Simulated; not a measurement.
# Bi2Tm2Zn, r2SCAN: a self-consistent calculation at fixed positions

Program: an electronic-structure code (development build), plane waves with its own PAW datasets. The cell is a crystal's, with a point defect. It was generated, and needn't be a real material.

## Input

Lengths are in Å, energies in eV and positions fractional. Keys for the starting density, mixing and convergence are left out.

```yaml
crystal:
  lattice:
    - [-3.031595, 0.00927, 3.035698]
    - [3.024225, 0.008576, 3.028328]
    - [-0.000693, 5.972859, 0.017846]
  atoms:
    - { symbol: Bi, position: [0.021573, 0.011968, 0.987705] }
    - { symbol: Bi, position: [0.423263, 0.557925, 0.542215] }
    - { symbol: Tm, position: [0.020814, 0.00729, 0.541201] }
    - { symbol: Tm, position: [0.442448, 0.527028, 0.006118] }
    - { symbol: Zn, position: [0.519776, 0.078828, 0.754297] }
kpoints:
  mp_grid: { grid: [4, 4, 3], shift: [0.5, 0.5, 0.0] }
magnetization:
  spin_polarized: false
scf:
  occupations: { method: fermi_dirac, width: 0.1084 }
  lower_state_search: standard
hamiltonian:
  pseudopotentials: { kind: paw }
  xc: r2scan
basis:
  ecutwfc: 500
```

## Result

- Free energy: -53990.3471 eV per cell, -10798.0694 eV per atom (its zero depends on the PAW datasets)
- Energy extrapolated to zero smearing: -53990.0382 eV per cell
- Valence electrons: 88
- k-points at the start of the run: 24
- Spin: not polarised

Electrons near each atom are the smooth valence density's integral over a sphere (radii in Å: Bi 1.40, Tm 1.40, Zn 1.40). The spheres may overlap, only waves up to 11 Å⁻¹ are summed, and the values aren't ionic charges.

| Atom | Electrons |
|---|---|
| Bi 1 | 13.39 |
| Bi 2 | 13.42 |
| Tm 3 | 21.37 |
| Tm 4 | 21.22 |
| Zn 5 | 12.24 |

Long-wave Fourier components of the smooth valence density, as its integral over the cell times exp(-iG·r), in electrons:

| h k l | d, Å | Re | Im |
|---|---|---|---|
| 0 0 1 | 5.973 | 1.36 | 19.5 |
| 1 0 0 | 4.290 | -7.55 | -14.3 |
| 0 1 0 | 4.280 | 9.59 | 0.63 |
| 1 0 1 | 3.492 | -15.2 | -6.51 |
| 0 1 1 | 3.486 | -11.8 | 11.2 |
| 1 0 -1 | 3.477 | -16.1 | 4.52 |
| 0 1 -1 | 3.472 | -19.5 | -11.8 |
| 1 1 0 | 3.032 | 40.2 | 4.45 |
| 1 -1 0 | 3.028 | 34.9 | 9.11 |
| 0 0 2 | 2.986 | 35.5 | -11.3 |
| 1 1 1 | 2.710 | -3.61 | 2.38 |
| 1 -1 1 | 2.701 | 2.96 | 0.88 |
| 1 -1 -1 | 2.700 | -1.33 | 5.47 |
| 1 1 -1 | 2.697 | 4.34 | 4.09 |

This state isn't known to be the ground state.
